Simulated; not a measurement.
# Ba7O8, r2SCAN: a self-consistent calculation at fixed positions

Program: an electronic-structure code (development build), plane waves with its own PAW datasets. The cell is a crystal's, with a point defect. It was generated, and needn't be a real material.

## Input

Lengths are in Å, energies in eV and positions fractional. Keys for the starting density, mixing and convergence are left out.

```yaml
crystal:
  lattice:
    - [0.0, 5.490228, 5.490228]
    - [5.490228, 0.0, 5.490228]
    - [5.490228, 5.490228, 0.0]
  atoms:
    - { symbol: Ba, position: [0.0, 0.0, 0.5] }
    - { symbol: Ba, position: [0.0, 0.5, 0.0] }
    - { symbol: Ba, position: [0.0, 0.5, 0.5] }
    - { symbol: Ba, position: [0.5, 0.0, 0.0] }
    - { symbol: Ba, position: [0.5, 0.0, 0.5] }
    - { symbol: Ba, position: [0.5, 0.5, 0.0] }
    - { symbol: Ba, position: [0.5, 0.5, 0.5] }
    - { symbol: O, position: [0.25, 0.25, 0.25] }
    - { symbol: O, position: [0.249649902, 0.249649902, 0.750350098], spin: 0.1667 }
    - { symbol: O, position: [0.249649902, 0.750350098, 0.249649902], spin: 0.1667 }
    - { symbol: O, position: [0.249649902, 0.750350098, 0.750350098], spin: 0.1667 }
    - { symbol: O, position: [0.750350098, 0.249649902, 0.249649902], spin: 0.1667 }
    - { symbol: O, position: [0.750350098, 0.249649902, 0.750350098], spin: 0.1667 }
    - { symbol: O, position: [0.750350098, 0.750350098, 0.249649902], spin: 0.1667 }
    - { symbol: O, position: [0.75, 0.75, 0.75] }
kpoints:
  mp_grid: { grid: [3, 3, 3], shift: [0.0, 0.0, 0.0] }
magnetization:
  spin_polarized: true
scf:
  occupations: { method: fermi_dirac }
hamiltonian:
  pseudopotentials: { kind: paw }
  xc: r2scan
basis:
  ecutwfc: 500
total_charge: -1
```

## Result

- Free energy: -46308.1746 eV per cell, -3087.2116 eV per atom (its zero depends on the PAW datasets)
- Energy extrapolated to zero smearing: -46308.0437 eV per cell
- Valence electrons: 119
- k-points at the start of the run: 4
- Spin: collinear
- Total spin moment of the cell: about 0.8 μB

Electrons near each atom are the smooth valence density's integral over a sphere (radii in Å: Ba 1.40, O 0.95). The spheres may overlap, only waves up to 11 Å⁻¹ are summed, and the values aren't ionic charges. The spin moments are the program's own, from other spheres that don't overlap.

| Atom | Electrons | Spin moment, μB |
|---|---|---|
| Ba 1 | 7.43 | 0.00 |
| Ba 2 | 7.43 | 0.00 |
| Ba 3 | 7.43 | 0.00 |
| Ba 4 | 7.43 | 0.00 |
| Ba 5 | 7.43 | 0.00 |
| Ba 6 | 7.43 | 0.00 |
| Ba 7 | 7.45 | 0.01 |
| O 8 | 5.64 | 0.00 |
| O 9 | 5.58 | 0.13 |
| O 10 | 5.58 | 0.13 |
| O 11 | 5.58 | 0.13 |
| O 12 | 5.58 | 0.13 |
| O 13 | 5.58 | 0.13 |
| O 14 | 5.58 | 0.13 |
| O 15 | 5.64 | 0.00 |

Long-wave Fourier components of the smooth valence density, as its integral over the cell times exp(-iG·r), in electrons:

| h k l | d, Å | Re | Im |
|---|---|---|---|
| 0 0 1 | 6.340 | -7.32 | 0.00 |
| 0 1 0 | 6.340 | -7.32 | 0.00 |
| 1 0 0 | 6.340 | -7.32 | 0.00 |
| 1 1 1 | 6.340 | -7.32 | 0.00 |
| 0 1 1 | 5.490 | -6.76 | 0.00 |
| 1 0 1 | 5.490 | -6.76 | 0.00 |
| 1 1 0 | 5.490 | -6.76 | 0.00 |
| 0 1 -1 | 3.882 | -4.94 | 0.00 |
| 1 0 -1 | 3.882 | -4.94 | 0.00 |
| 1 1 2 | 3.882 | -4.94 | 0.00 |
| 1 2 1 | 3.882 | -4.94 | 0.00 |
| 1 -1 0 | 3.882 | -4.94 | 0.00 |
| 2 1 1 | 3.882 | -4.94 | 0.00 |
| 0 1 2 | 3.311 | -4.04 | 0.00 |

This state isn't known to be the ground state.
